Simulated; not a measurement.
# CsP3Zn4, PBE: a self-consistent calculation at fixed positions

Program: an electronic-structure code (development build), plane waves with its own PAW datasets. The cell matches entry 4326067 of the Crystallography Open Database, at 1.044 times its volume per atom.

## Input

Lengths are in Å, energies in eV and positions fractional. Keys for the starting density, mixing and convergence are left out.

```yaml
crystal:
  lattice:
    - [4.144886, 0.0, 0.0]
    - [0.0, 4.144886, 0.0]
    - [0.0, 0.0, 10.483307]
  atoms:
    - { symbol: Cs, position: [0.0, 0.0, 0.5] }
    - { symbol: P, position: [0.5, 0.5, 0.27771] }
    - { symbol: P, position: [0.5, 0.5, 0.72229] }
    - { symbol: P, position: [0.0, 0.0, 0.0] }
    - { symbol: Zn, position: [0.0, 0.5, 0.15339] }
    - { symbol: Zn, position: [0.5, 0.0, 0.15339] }
    - { symbol: Zn, position: [0.0, 0.5, 0.84661] }
    - { symbol: Zn, position: [0.5, 0.0, 0.84661] }
kpoints:
  mp_grid: { grid: [4, 4, 2], shift: [0.5, 0.5, 0.0] }
magnetization:
  spin_polarized: false
scf:
  occupations: { method: gaussian, width: 0.0435 }
  lower_state_search: "off"
hamiltonian:
  pseudopotentials: { kind: paw }
  xc: pbe
basis:
  ecutwfc: 420
```

## Result

- Free energy: -21216.6364 eV per cell, -2652.0796 eV per atom (its zero depends on the PAW datasets)
- Energy extrapolated to zero smearing: -21216.6364 eV per cell
- Valence electrons: 72
- k-points at the start of the run: 6
- Spin: not polarised

Electrons near each atom are the smooth valence density's integral over a sphere (radii in Å: Cs 1.40, P 1.39, Zn 1.40). The spheres may overlap, only waves up to 11 Å⁻¹ are summed, and the values aren't ionic charges.

| Atom | Electrons |
|---|---|
| Cs 1 | 6.71 |
| P 2 | 4.53 |
| P 3 | 4.53 |
| P 4 | 4.62 |
| Zn 5 | 11.28 |
| Zn 6 | 11.28 |
| Zn 7 | 11.28 |
| Zn 8 | 11.28 |

Long-wave Fourier components of the smooth valence density, as its integral over the cell times exp(-iG·r), in electrons:

| h k l | d, Å | Re | Im |
|---|---|---|---|
| 0 0 1 | 10.483 | 21.3 | 0.00 |
| 0 0 2 | 5.242 | -11.9 | 0.00 |
| 0 1 0 | 4.145 | 1.69 | 0.00 |
| 1 0 0 | 4.145 | 1.69 | 0.00 |
| 0 1 1 | 3.854 | -0.72 | 0.00 |
| 0 1 -1 | 3.854 | -0.72 | 0.00 |
| 1 0 1 | 3.854 | -0.72 | 0.00 |
| 1 0 -1 | 3.854 | -0.72 | 0.00 |
| 0 0 3 | 3.494 | -34.2 | 0.00 |
| 0 1 2 | 3.251 | 9.58 | 0.00 |
| 0 1 -2 | 3.251 | 9.58 | 0.00 |
| 1 0 2 | 3.251 | 9.58 | 0.00 |
| 1 0 -2 | 3.251 | 9.58 | 0.00 |
| 1 1 0 | 2.931 | -25.2 | 0.00 |

This state isn't known to be the ground state.
